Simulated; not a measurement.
# OClCd3, a composed functional: a self-consistent calculation at fixed positions

Program: an electronic-structure code (development build), plane waves with its own PAW datasets. The cell is a known structure type with other elements put in, at an estimated volume. It was generated, and needn't be a real material.

## Input

Lengths are in Å, energies in eV and positions fractional. Keys for the starting density, mixing and convergence are left out.

```yaml
crystal:
  lattice:
    - [4.688079, 0.0, 0.0]
    - [0.0, 4.688079, 0.0]
    - [0.0, 0.0, 4.688079]
  atoms:
    - { symbol: O, position: [0.0, 0.0, 0.0] }
    - { symbol: Cl, position: [0.5, 0.5, 0.5] }
    - { symbol: Cd, position: [0.5, 0.0, 0.0] }
    - { symbol: Cd, position: [0.0, 0.5, 0.0] }
    - { symbol: Cd, position: [0.0, 0.0, 0.5] }
kpoints:
  mp_grid: { grid: [4, 4, 4], shift: [0.5, 0.5, 0.5] }
magnetization:
  spin_polarized: false
scf:
  occupations: { method: cold, width: 0.028 }
  lower_state_search: "off"
hamiltonian:
  pseudopotentials: { kind: paw }
  xc: { exchange: pbe, correlation: pbe }
basis:
  ecutwfc: 420
```

## Result

- Free energy: -26408.9810 eV per cell, -5281.7962 eV per atom (its zero depends on the PAW datasets)
- Energy extrapolated to zero smearing: -26408.9811 eV per cell
- Valence electrons: 73
- k-points at the start of the run: 4
- Spin: not polarised

Electrons near each atom are the smooth valence density's integral over a sphere (radii in Å: O 0.95, Cl 1.28, Cd 1.40). The spheres may overlap, only waves up to 11 Å⁻¹ are summed, and the values aren't ionic charges.

| Atom | Electrons |
|---|---|
| O 1 | 5.54 |
| Cl 2 | 6.12 |
| Cd 3 | 18.59 |
| Cd 4 | 18.59 |
| Cd 5 | 18.59 |

Long-wave Fourier components of the smooth valence density, as its integral over the cell times exp(-iG·r), in electrons:

| h k l | d, Å | Re | Im |
|---|---|---|---|
| 0 0 1 | 4.688 | 16.7 | 0.00 |
| 0 1 0 | 4.688 | 16.7 | 0.00 |
| 1 0 0 | 4.688 | 16.7 | 0.00 |
| 0 1 1 | 3.315 | -5.56 | 0.00 |
| 0 1 -1 | 3.315 | -5.56 | 0.00 |
| 1 0 1 | 3.315 | -5.56 | 0.00 |
| 1 0 -1 | 3.315 | -5.56 | 0.00 |
| 1 1 0 | 3.315 | -5.56 | 0.00 |
| 1 -1 0 | 3.315 | -5.56 | 0.00 |
| 1 1 1 | 2.707 | -36.3 | 0.00 |
| 1 1 -1 | 2.707 | -36.3 | 0.00 |
| 1 -1 1 | 2.707 | -36.3 | 0.00 |
| 1 -1 -1 | 2.707 | -36.3 | 0.00 |
| 0 0 2 | 2.344 | 38.9 | 0.00 |

This state isn't known to be the ground state.
